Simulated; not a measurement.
# Te3Y3LaB6, a composed functional: a self-consistent calculation at fixed positions

Program: an electronic-structure code (development build), plane waves with its own PAW datasets. The cell is a stack of two films. It was generated, and needn't be a real material.

## Input

Lengths are in Å, energies in eV and positions fractional. Keys for the starting density, mixing and convergence are left out.

```yaml
crystal:
  lattice:
    - [4.15001, 0.019555, -0.030921]
    - [0.019809, 3.994716, -0.029195]
    - [-0.113342, -0.105637, 14.93306]
  atoms:
    - { symbol: Te, position: [0.040538, 0.228369, 0.077962] }
    - { symbol: Te, position: [0.55379, 0.231185, 0.303289] }
    - { symbol: Te, position: [0.035386, 0.227194, 0.521514] }
    - { symbol: "Y", position: [0.538136, 0.678502, 0.153565] }
    - { symbol: "Y", position: [0.026169, 0.694342, 0.376525] }
    - { symbol: "Y", position: [0.559006, 0.698348, 0.592359] }
    - { symbol: La, position: [0.011331, 0.565336, 0.884485] }
    - { symbol: B, position: [0.519619, 0.744244, 0.73638] }
    - { symbol: B, position: [0.492722, 0.072837, 0.94048] }
    - { symbol: B, position: [0.50594, 0.341142, 0.729901] }
    - { symbol: B, position: [0.521893, 0.091974, 0.816764] }
    - { symbol: B, position: [0.214644, 0.049872, 0.727992] }
    - { symbol: B, position: [0.845662, 0.066177, 0.738595] }
kpoints:
  mp_grid: { grid: [4, 5, 2], shift: [0.0, 0.5, 0.5] }
magnetization:
  spin_polarized: false
scf:
  occupations: { method: fermi_dirac }
  lower_state_search: "off"
hamiltonian:
  pseudopotentials: { kind: paw }
  xc: { exchange: { pbe: 0.18, b88: 0.82 }, correlation: pbe }
basis:
  ecutwfc: 420
```

## Result

- Free energy: -39785.3319 eV per cell, -3060.4101 eV per atom (its zero depends on the PAW datasets)
- Energy extrapolated to zero smearing: -39785.2048 eV per cell
- Valence electrons: 110
- k-points at the start of the run: 20
- Spin: not polarised

Electrons near each atom are the smooth valence density's integral over a sphere (radii in Å: Te 1.40, Y 1.40, La 1.40, B 1.15). The spheres may overlap, only waves up to 11 Å⁻¹ are summed, and the values aren't ionic charges.

| Atom | Electrons |
|---|---|
| Te 1 | 14.21 |
| Te 2 | 14.33 |
| Te 3 | 14.36 |
| Y 4 | 8.93 |
| Y 5 | 8.97 |
| Y 6 | 9.10 |
| La 7 | 8.19 |
| B 8 | 3.47 |
| B 9 | 2.43 |
| B 10 | 3.59 |
| B 11 | 3.34 |
| B 12 | 3.48 |
| B 13 | 3.35 |

Long-wave Fourier components of the smooth valence density, as its integral over the cell times exp(-iG·r), in electrons:

| h k l | d, Å | Re | Im |
|---|---|---|---|
| 0 0 1 | 14.931 | -6.68 | -7.99 |
| 0 0 2 | 7.465 | 2.09 | -4.42 |
| 0 0 3 | 4.977 | -2.99 | -2.13 |
| 1 0 0 | 4.149 | 4.93 | 1.23 |
| 1 0 -1 | 4.013 | -0.77 | -4.64 |
| 0 1 0 | 3.994 | -2.58 | -16.0 |
| 1 0 1 | 3.983 | 2.88 | 0.93 |
| 0 1 -1 | 3.872 | 6.99 | -2.82 |
| 0 1 1 | 3.845 | -8.67 | 1.44 |
| 0 0 4 | 3.733 | -6.60 | -22.5 |
| 1 0 -2 | 3.650 | 27.4 | -9.50 |
| 1 0 2 | 3.604 | 26.0 | -3.82 |
| 0 1 -2 | 3.543 | 0.15 | -4.42 |
| 0 1 2 | 3.501 | -2.55 | -7.52 |

This state isn't known to be the ground state.
